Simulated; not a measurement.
# Hg2F4, a composed functional: a self-consistent calculation at fixed positions

Program: an electronic-structure code (development build), plane waves with its own PAW datasets. The cell is strained, with displaced atoms. It was generated, and needn't be a real material.

## Input

Lengths are in Å, energies in eV and positions fractional. Keys for the starting density, mixing and convergence are left out.

```yaml
crystal:
  lattice:
    - [-2.797973, 5.583672, 2.783876]
    - [2.853325, 0.007382, 2.824464]
    - [2.825505, 2.788001, 0.035203]
  atoms:
    - { symbol: Hg, position: [0.005224, 0.98419, 0.049333] }
    - { symbol: Hg, position: [0.458734, 0.516058, 0.010773] }
    - { symbol: F, position: [0.12737, 0.36465, 0.259537] }
    - { symbol: F, position: [0.637331, 0.853953, 0.275144] }
    - { symbol: F, position: [0.39196, 0.210316, 0.743826] }
    - { symbol: F, position: [0.898413, 0.598474, 0.754463] }
kpoints:
  mp_grid: { grid: [3, 5, 6], shift: [0.0, 0.5, 0.5] }
magnetization:
  spin_polarized: false
scf:
  occupations: { method: cold, width: 0.0205 }
  lower_state_search: "off"
hamiltonian:
  pseudopotentials: { kind: paw }
  xc:
    exchange: { pbe: { weight: 1.0, kappa: 0.461, mu: 0.1504 } }
    correlation: pbesol
basis:
  ecutwfc: 420
```

## Result

- Free energy: -30612.6946 eV per cell, -5102.1158 eV per atom (its zero depends on the PAW datasets)
- Energy extrapolated to zero smearing: -30612.6946 eV per cell
- Valence electrons: 68
- k-points at the start of the run: 45
- Spin: not polarised

Electrons near each atom are the smooth valence density's integral over a sphere (radii in Å: Hg 1.40, F 0.96). The spheres may overlap, only waves up to 11 Å⁻¹ are summed, and the values aren't ionic charges.

| Atom | Electrons |
|---|---|
| Hg 1 | 18.31 |
| Hg 2 | 18.40 |
| F 3 | 6.66 |
| F 4 | 6.60 |
| F 5 | 6.66 |
| F 6 | 6.61 |

Long-wave Fourier components of the smooth valence density, as its integral over the cell times exp(-iG·r), in electrons:

| h k l | d, Å | Re | Im |
|---|---|---|---|
| 1 0 0 | 6.443 | 1.06 | -4.97 |
| 0 1 1 | 3.420 | 1.85 | -3.68 |
| 0 1 0 | 3.388 | -3.57 | 0.74 |
| 1 0 1 | 3.357 | 0.51 | -7.46 |
| 1 1 1 | 3.264 | 23.5 | -1.04 |
| 1 -1 0 | 3.252 | 27.7 | 3.55 |
| 2 0 0 | 3.221 | 26.3 | 5.31 |
| 0 0 1 | 3.210 | 24.3 | -4.81 |
| 1 -1 -1 | 2.825 | 1.97 | 6.88 |
| 1 1 0 | 2.796 | 3.41 | 5.12 |
| 2 0 1 | 2.788 | 1.14 | 5.45 |
| 2 -1 0 | 2.581 | -1.47 | -9.87 |
| 2 1 1 | 2.578 | 2.26 | -5.20 |
| 1 0 -1 | 2.552 | 0.40 | -0.62 |

This state isn't known to be the ground state.
